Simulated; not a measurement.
# Br4Rb2I2Pd, a composed functional +U: a self-consistent calculation at fixed positions

Program: an electronic-structure code (development build), plane waves with its own PAW datasets. The cell is strained, with displaced atoms. It was generated, and needn't be a real material.

## Input

Lengths are in Å, energies in eV and positions fractional. Keys for the starting density, mixing and convergence are left out.

```yaml
crystal:
  lattice:
    - [-4.085221, 4.279427, 4.439313]
    - [4.000859, -4.419119, 4.490884]
    - [4.178332, 4.512231, -4.569515]
  atoms:
    - { symbol: Br, position: [0.205439, 0.201764, 0.40101] }
    - { symbol: Br, position: [0.221198, 0.827345, 0.005666] }
    - { symbol: Br, position: [0.792472, 0.749223, 0.553688] }
    - { symbol: Br, position: [0.787856, 0.188918, 0.995508] }
    - { symbol: Rb, position: [0.242619, 0.764499, 0.50277] }
    - { symbol: Rb, position: [0.771106, 0.265663, 0.521742] }
    - { symbol: I, position: [0.287369, 0.341233, 0.978199] }
    - { symbol: I, position: [0.663776, 0.677176, 0.012511] }
    - { symbol: Pd, position: [0.021274, 0.999433, 0.026877] }
kpoints:
  mp_grid: { grid: [3, 3, 3], shift: [0.0, 0.5, 0.5] }
magnetization:
  spin_polarized: false
scf:
  occupations: { method: fermi_dirac }
  lower_state_search: "off"
hamiltonian:
  pseudopotentials: { kind: paw }
  xc: { exchange: b88, correlation: lda }
  hubbard:
    projectors: all-electron-ortho-atomic
    sites: [{ species: Pd, l: d, u_eff: 1.07 }]
basis:
  ecutwfc: 420
```

## Result

- Free energy: -40223.9508 eV per cell, -4469.3279 eV per atom (its zero depends on the PAW datasets)
- Energy extrapolated to zero smearing: -40223.9447 eV per cell
- Valence electrons: 98
- k-points at the start of the run: 14
- Spin: not polarised

Electrons near each atom are the smooth valence density's integral over a sphere (radii in Å: Br 1.40, Rb 1.40, I 1.40, Pd 1.40). The spheres may overlap, only waves up to 11 Å⁻¹ are summed, and the values aren't ionic charges.

| Atom | Electrons |
|---|---|
| Br 1 | 6.24 |
| Br 2 | 6.30 |
| Br 3 | 6.05 |
| Br 4 | 6.10 |
| Rb 5 | 7.44 |
| Rb 6 | 7.44 |
| I 7 | 15.04 |
| I 8 | 15.03 |
| Pd 9 | 17.52 |

Eigenvalues of the Hubbard occupation matrices (for one spin):

- Pd 9 4d: 0.66 0.87 0.99 0.99 0.99

Long-wave Fourier components of the smooth valence density, as its integral over the cell times exp(-iG·r), in electrons:

| h k l | d, Å | Re | Im |
|---|---|---|---|
| 0 1 -1 | 6.358 | 6.08 | 3.99 |
| 1 0 0 | 6.170 | 11.6 | -3.81 |
| 1 0 -1 | 6.086 | 6.61 | -1.63 |
| 0 0 1 | 6.051 | 32.2 | -2.20 |
| 0 1 0 | 5.974 | 7.80 | 0.95 |
| 1 -1 0 | 5.923 | 32.2 | 1.32 |
| 1 1 -1 | 4.463 | 7.15 | -0.13 |
| 1 -1 1 | 4.394 | 34.5 | 1.35 |
| 1 -1 -1 | 4.088 | 34.8 | 8.60 |
| 1 1 -2 | 3.652 | 13.9 | 2.82 |
| 0 1 -2 | 3.626 | -4.71 | 6.91 |
| 0 2 -1 | 3.576 | 15.5 | 4.30 |
| 2 0 -1 | 3.553 | 9.36 | -6.03 |
| 1 -2 1 | 3.547 | -4.47 | -9.47 |

This state isn't known to be the ground state.
